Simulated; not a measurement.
# SnSe4Cu2Zn, PBE: a self-consistent calculation at fixed positions

Program: an electronic-structure code (development build), plane waves with its own PAW datasets. The cell matches entry 1531983 of the Crystallography Open Database, at 0.991 times its volume per atom.

## Input

Lengths are in Å, energies in eV and positions fractional. Keys for the starting density, mixing and convergence are left out.

```yaml
crystal:
  lattice:
    - [0.0, 5.67038, 0.0]
    - [5.67038, 0.0, 0.0]
    - [2.83519, 2.83519, -5.65114]
  atoms:
    - { symbol: Sn, position: [0.5, 0.5, 0.0] }
    - { symbol: Se, position: [0.6301, 0.6301, 0.2572] }
    - { symbol: Se, position: [0.3699, 0.8873, 0.7428] }
    - { symbol: Se, position: [0.1127, 0.1127, 0.2572] }
    - { symbol: Se, position: [0.8873, 0.3699, 0.7428] }
    - { symbol: Cu, position: [0.75, 0.25, 0.5] }
    - { symbol: Cu, position: [0.25, 0.75, 0.5] }
    - { symbol: Zn, position: [0.0, 0.0, 0.0] }
kpoints:
  mp_grid: { grid: [4, 4, 3], shift: [0.5, 0.5, 0.5] }
magnetization:
  spin_polarized: false
scf:
  occupations: { method: fermi_dirac }
  lower_state_search: "off"
hamiltonian:
  pseudopotentials: { kind: paw }
  xc: pbe
basis:
  ecutwfc: 420
```

## Result

- Free energy: -44472.7894 eV per cell, -5559.0987 eV per atom (its zero depends on the PAW datasets)
- Energy extrapolated to zero smearing: -44472.7839 eV per cell
- Valence electrons: 128
- k-points at the start of the run: 16
- Spin: not polarised

Electrons near each atom are the smooth valence density's integral over a sphere (radii in Å: Sn 1.40, Se 1.40, Cu 1.40, Zn 1.40). The spheres may overlap, only waves up to 11 Å⁻¹ are summed, and the values aren't ionic charges.

| Atom | Electrons |
|---|---|
| Sn 1 | 12.26 |
| Se 2 | 15.14 |
| Se 3 | 15.14 |
| Se 4 | 15.14 |
| Se 5 | 15.14 |
| Cu 6 | 18.54 |
| Cu 7 | 18.54 |
| Zn 8 | 11.37 |

Long-wave Fourier components of the smooth valence density, as its integral over the cell times exp(-iG·r), in electrons:

| h k l | d, Å | Re | Im |
|---|---|---|---|
| 0 0 1 | 5.651 | -15.3 | 0.00 |
| 0 1 0 | 5.068 | 1.31 | 0.00 |
| 0 1 1 | 5.068 | 1.31 | 0.00 |
| 1 0 0 | 5.068 | 1.31 | 0.00 |
| 1 0 1 | 5.068 | 1.31 | 0.00 |
| 1 1 1 | 4.010 | -12.9 | 0.00 |
| 1 -1 0 | 4.010 | -12.9 | 0.00 |
| 1 1 0 | 3.270 | 47.7 | -45.7 |
| 1 1 2 | 3.270 | 47.7 | 45.7 |
| 1 -1 1 | 3.270 | 47.7 | -45.7 |
| 1 -1 -1 | 3.270 | 47.7 | 45.7 |
| 0 1 2 | 3.138 | -1.57 | 0.00 |
| 0 1 -1 | 3.138 | -1.57 | 0.00 |
| 1 0 2 | 3.138 | -1.57 | 0.00 |

This state isn't known to be the ground state.
